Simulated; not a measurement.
# Rh3Hf, HSE06: a self-consistent calculation at fixed positions

Program: an electronic-structure code (development build), plane waves with its own PAW datasets. The cell is a known structure type with other elements put in, then strained and with its atoms displaced. It was generated, and needn't be a real material.

## Input

Lengths are in Å, energies in eV and positions fractional. Keys for the starting density, mixing and convergence are left out.

```yaml
crystal:
  lattice:
    - [4.060211, -0.098305, 0.03857]
    - [-0.098305, 3.85142, 0.036533]
    - [0.03857, 0.036533, 3.98552]
  atoms:
    - { symbol: Rh, position: [0.040092, 0.572555, 0.494386], spin: 1.0 }
    - { symbol: Rh, position: [0.511902, 0.982703, 0.545857], spin: 1.0 }
    - { symbol: Rh, position: [0.458186, 0.543443, 0.035794], spin: 1.0 }
    - { symbol: Hf, position: [0.986361, 0.920131, 0.97758], spin: 0.0 }
kpoints:
  mp_grid: { grid: [5, 5, 5], shift: [0, 0, 0] }
magnetization:
  spin_polarized: true
scf:
  occupations: { method: fermi_dirac, width: 0.024 }
hamiltonian:
  pseudopotentials: { kind: paw }
  xc: hse06
basis:
  ecutwfc: 420
```

## Result

- Free energy: -34936.8603 eV per cell, -8734.2151 eV per atom (its zero depends on the PAW datasets)
- Energy extrapolated to zero smearing: -34936.8577 eV per cell
- Valence electrons: 77
- k-points at the start of the run: 63
- Spin: collinear
- Total spin moment of the cell: about 0.1 μB

Electrons near each atom are the smooth valence density's integral over a sphere (radii in Å: Rh 1.40, Hf 1.40). The spheres may overlap, only waves up to 11 Å⁻¹ are summed, and the values aren't ionic charges. The spin moments are the program's own, from other spheres that don't overlap.

| Atom | Electrons | Spin moment, μB |
|---|---|---|
| Rh 1 | 16.74 | 0.03 |
| Rh 2 | 16.52 | 0.02 |
| Rh 3 | 16.62 | 0.02 |
| Hf 4 | 24.46 | 0.00 |

Long-wave Fourier components of the smooth valence density, as its integral over the cell times exp(-iG·r), in electrons:

| h k l | d, Å | Re | Im |
|---|---|---|---|
| 1 0 0 | 4.056 | 7.31 | -3.93 |
| 0 0 1 | 3.984 | 7.30 | 3.22 |
| 0 1 0 | 3.847 | 6.46 | 20.1 |
| 1 0 1 | 2.871 | 5.65 | 1.94 |
| 1 -1 0 | 2.864 | 4.03 | -1.82 |
| 1 0 -1 | 2.814 | 7.78 | -0.66 |
| 0 1 1 | 2.795 | 3.67 | 12.5 |
| 0 1 -1 | 2.741 | 4.97 | -2.23 |
| 1 1 0 | 2.724 | 6.06 | 15.0 |
| 1 -1 -1 | 2.326 | 34.2 | 0.43 |
| 1 -1 1 | 2.325 | 36.7 | -3.11 |
| 1 1 1 | 2.278 | 32.1 | 0.38 |
| 1 1 -1 | 2.221 | 32.8 | 4.71 |
| 2 0 0 | 2.028 | 30.7 | 1.16 |

This state isn't known to be the ground state.
